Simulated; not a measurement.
# CeSn2Ni2, PBE +U: a self-consistent calculation at fixed positions

Program: an electronic-structure code (development build), plane waves with its own PAW datasets. The cell matches entry 1525303 of the Crystallography Open Database, at 1.034 times its volume per atom.

## Input

Lengths are in Å, energies in eV and positions fractional. Keys for the starting density, mixing and convergence are left out.

```yaml
crystal:
  lattice:
    - [-2.24263868, 2.24263868, 5.12632016]
    - [2.24263868, -2.24263868, 5.12632016]
    - [2.24263868, 2.24263868, -5.12632016]
  atoms:
    - { symbol: Ce, position: [0.0, 0.0, 0.0], spin: 1.0 }
    - { symbol: Sn, position: [0.371, 0.371, 0.0] }
    - { symbol: Sn, position: [0.629, 0.629, 0.0] }
    - { symbol: Ni, position: [0.75, 0.25, 0.5], spin: 2.0 }
    - { symbol: Ni, position: [0.25, 0.75, 0.5], spin: 2.0 }
kpoints:
  mp_grid: { grid: [5, 5, 6], shift: [0.5, 0.5, 0.0] }
magnetization:
  spin_polarized: true
scf:
  occupations: { method: fermi_dirac, width: 0.0315 }
hamiltonian:
  pseudopotentials: { kind: paw }
  xc: pbe
  hubbard:
    projectors: all-electron-ortho-atomic
    sites:
      - { species: Ce, l: f, u_eff: 4.03 }
      - { species: Ni, l: d, u_eff: 6.45 }
basis:
  ecutwfc: 420
```

## Result

- Free energy: -30300.0233 eV per cell, -6060.0047 eV per atom (its zero depends on the PAW datasets)
- Energy extrapolated to zero smearing: -30300.0206 eV per cell
- Valence electrons: 76
- k-points at the start of the run: 76 (the crystal's symmetry wasn't imposed)
- Spin: collinear
- Total spin moment of the cell: about 3.0 μB

Electrons near each atom are the smooth valence density's integral over a sphere (radii in Å: Ce 1.40, Sn 1.40, Ni 1.38). The spheres may overlap, only waves up to 11 Å⁻¹ are summed, and the values aren't ionic charges. The spin moments are the program's own, from other spheres that don't overlap.

| Atom | Electrons | Spin moment, μB |
|---|---|---|
| Ce 1 | 9.21 | 1.00 |
| Sn 2 | 12.58 | -0.01 |
| Sn 3 | 12.58 | -0.01 |
| Ni 4 | 17.61 | 0.96 |
| Ni 5 | 17.61 | 0.96 |

Long-wave Fourier components of the smooth valence density, as the integral over the cell of the density times exp(-iG·r), in electrons:

| h k l | d, Å | Re | Im |
|---|---|---|---|
| 1 1 -1 | 5.126 | -25.2 | 0.00 |
| 0 1 0 | 4.109 | -7.19 | 0.00 |
| 0 1 -1 | 4.109 | -7.19 | 0.00 |
| 1 0 0 | 4.109 | -7.19 | 0.00 |
| 1 0 -1 | 4.109 | -7.19 | 0.00 |
| 0 0 1 | 3.172 | -5.99 | 0.00 |
| 1 -1 0 | 3.172 | -6.00 | 0.00 |
| 1 2 -2 | 2.718 | 15.1 | -0.01 |
| 1 2 -1 | 2.718 | 15.1 | 0.00 |
| 2 1 -2 | 2.718 | 15.1 | 0.01 |
| 2 1 -1 | 2.718 | 15.1 | 0.00 |
| 0 2 -1 | 2.697 | 28.7 | 0.00 |
| 1 1 0 | 2.697 | 28.7 | 0.00 |
| 1 1 -2 | 2.697 | 28.7 | 0.00 |

This state isn't known to be the ground state. An open f shell has many self-consistent states, and a run often ends in a higher one.
